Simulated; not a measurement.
# S6I2Os, r2SCAN: a self-consistent calculation at fixed positions

Program: an electronic-structure code (development build), plane waves with its own PAW datasets. The cell is a known structure type with other elements put in, then strained and with its atoms displaced. It was generated, and needn't be a real material.

## Input

Lengths are in Å, energies in eV and positions fractional. Keys for the starting density, mixing and convergence are left out.

```yaml
crystal:
  lattice:
    - [0.040239, 3.990224, 4.18386]
    - [3.855464, 0.140335, 4.083764]
    - [3.945845, 3.980508, 0.049955]
  atoms:
    - { symbol: S, position: [0.751004, 0.252373, 0.250047] }
    - { symbol: S, position: [0.247194, 0.757719, 0.240528] }
    - { symbol: S, position: [0.264818, 0.740005, 0.741904] }
    - { symbol: S, position: [0.744647, 0.253865, 0.741166] }
    - { symbol: S, position: [0.250827, 0.245853, 0.763354] }
    - { symbol: S, position: [0.745975, 0.739496, 0.257522] }
    - { symbol: I, position: [0.256369, 0.256388, 0.239092] }
    - { symbol: I, position: [0.75219, 0.745379, 0.75641] }
    - { symbol: Os, position: [0.995877, 0.997174, 0.001282] }
kpoints:
  mp_grid: { grid: [4, 4, 4], shift: [0.0, 0.0, 0.0] }
magnetization:
  spin_polarized: false
scf:
  occupations: { method: fermi_dirac, width: 0.1037 }
  lower_state_search: "off"
hamiltonian:
  pseudopotentials: { kind: paw }
  xc: r2scan
basis:
  ecutwfc: 500
```

## Result

- Free energy: -31870.0577 eV per cell, -3541.1175 eV per atom (its zero depends on the PAW datasets)
- Energy extrapolated to zero smearing: -31869.9682 eV per cell
- Valence electrons: 86
- k-points at the start of the run: 36
- Spin: not polarised

Electrons near each atom are the smooth valence density's integral over a sphere (radii in Å: S 1.32, I 1.40, Os 1.40). The spheres may overlap, only waves up to 11 Å⁻¹ are summed, and the values aren't ionic charges.

| Atom | Electrons |
|---|---|
| S 1 | 6.12 |
| S 2 | 6.22 |
| S 3 | 5.99 |
| S 4 | 6.01 |
| S 5 | 5.89 |
| S 6 | 5.87 |
| I 7 | 15.21 |
| I 8 | 15.21 |
| Os 9 | 17.64 |

Long-wave Fourier components of the smooth valence density, as its integral over the cell times exp(-iG·r), in electrons:

| h k l | d, Å | Re | Im |
|---|---|---|---|
| 1 1 1 | 4.667 | 11.5 | 0.43 |
| 1 0 0 | 4.598 | 11.5 | 0.35 |
| 0 0 1 | 4.592 | 13.7 | -0.10 |
| 0 1 0 | 4.450 | 10.9 | 0.21 |
| 1 1 0 | 4.106 | -5.54 | 0.61 |
| 1 0 1 | 3.912 | -5.55 | -0.67 |
| 0 1 1 | 3.879 | -5.56 | -0.44 |
| 2 1 1 | 2.887 | 23.3 | -0.94 |
| 1 0 -1 | 2.839 | 23.0 | -0.63 |
| 1 1 2 | 2.802 | 22.8 | -0.79 |
| 1 2 1 | 2.801 | 22.8 | -0.22 |
| 0 1 -1 | 2.780 | 22.6 | -0.23 |
| 1 -1 0 | 2.709 | 22.2 | -0.43 |
| 2 1 0 | 2.479 | 8.27 | 0.46 |

This state isn't known to be the ground state.
